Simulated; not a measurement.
# La2H3, PBE: a self-consistent calculation at fixed positions

Program: an electronic-structure code (development build), plane waves with its own PAW datasets. The cell is a crystal's, with a point defect. It was generated, and needn't be a real material.

## Input

Lengths are in Å, energies in eV and positions fractional. Keys for the starting density, mixing and convergence are left out.

```yaml
crystal:
  lattice:
    - [-2.804962, -0.004642, 2.820767]
    - [2.790183, -0.097977, 2.805988]
    - [-0.093335, 5.788942, -0.102619]
  atoms:
    - { symbol: La, position: [0.04081, 0.005348, 0.004703] }
    - { symbol: La, position: [0.523255, 0.473053, 0.515862] }
    - { symbol: H, position: [0.008759, 0.511905, 0.261097] }
    - { symbol: H, position: [0.008629, 0.46126, 0.764976] }
    - { symbol: H, position: [0.518709, 0.03136, 0.229588] }
kpoints:
  mp_grid: { grid: [5, 5, 3], shift: [0.5, 0.0, 0.5] }
magnetization:
  spin_polarized: false
scf:
  occupations: { method: fermi_dirac }
  lower_state_search: "off"
hamiltonian:
  pseudopotentials: { kind: paw }
  xc: pbe
basis:
  ecutwfc: 420
```

## Result

- Free energy: -12550.1633 eV per cell, -2510.0327 eV per atom (its zero depends on the PAW datasets)
- Energy extrapolated to zero smearing: -12550.1105 eV per cell
- Valence electrons: 25
- k-points at the start of the run: 38
- Spin: not polarised

Electrons near each atom are the smooth valence density's integral over a sphere (radii in Å: La 1.40, H 0.66). The spheres may overlap, only waves up to 11 Å⁻¹ are summed, and the values aren't ionic charges.

| Atom | Electrons |
|---|---|
| La 1 | 8.18 |
| La 2 | 8.16 |
| H 3 | 0.66 |
| H 4 | 0.67 |
| H 5 | 0.66 |

Long-wave Fourier components of the smooth valence density, as its integral over the cell times exp(-iG·r), in electrons:

| h k l | d, Å | Re | Im |
|---|---|---|---|
| 0 0 1 | 5.784 | 0.18 | -0.38 |
| 1 0 0 | 3.978 | 0.75 | -0.62 |
| 0 1 0 | 3.954 | -0.75 | -1.52 |
| 0 1 -1 | 3.341 | 9.16 | 1.92 |
| 1 0 -1 | 3.281 | 8.82 | -2.00 |
| 1 0 1 | 3.274 | 8.77 | -1.58 |
| 0 1 1 | 3.192 | 8.87 | -0.76 |
| 0 0 2 | 2.892 | 5.27 | -0.94 |
| 1 1 0 | 2.812 | 4.89 | -0.76 |
| 1 -1 0 | 2.796 | 4.70 | -1.76 |
| 1 1 -1 | 2.566 | -0.58 | -1.74 |
| 1 -1 1 | 2.551 | -0.22 | 1.13 |
| 1 1 1 | 2.494 | 0.19 | -0.04 |
| 1 -1 -1 | 2.486 | 0.19 | -0.59 |

This state isn't known to be the ground state.
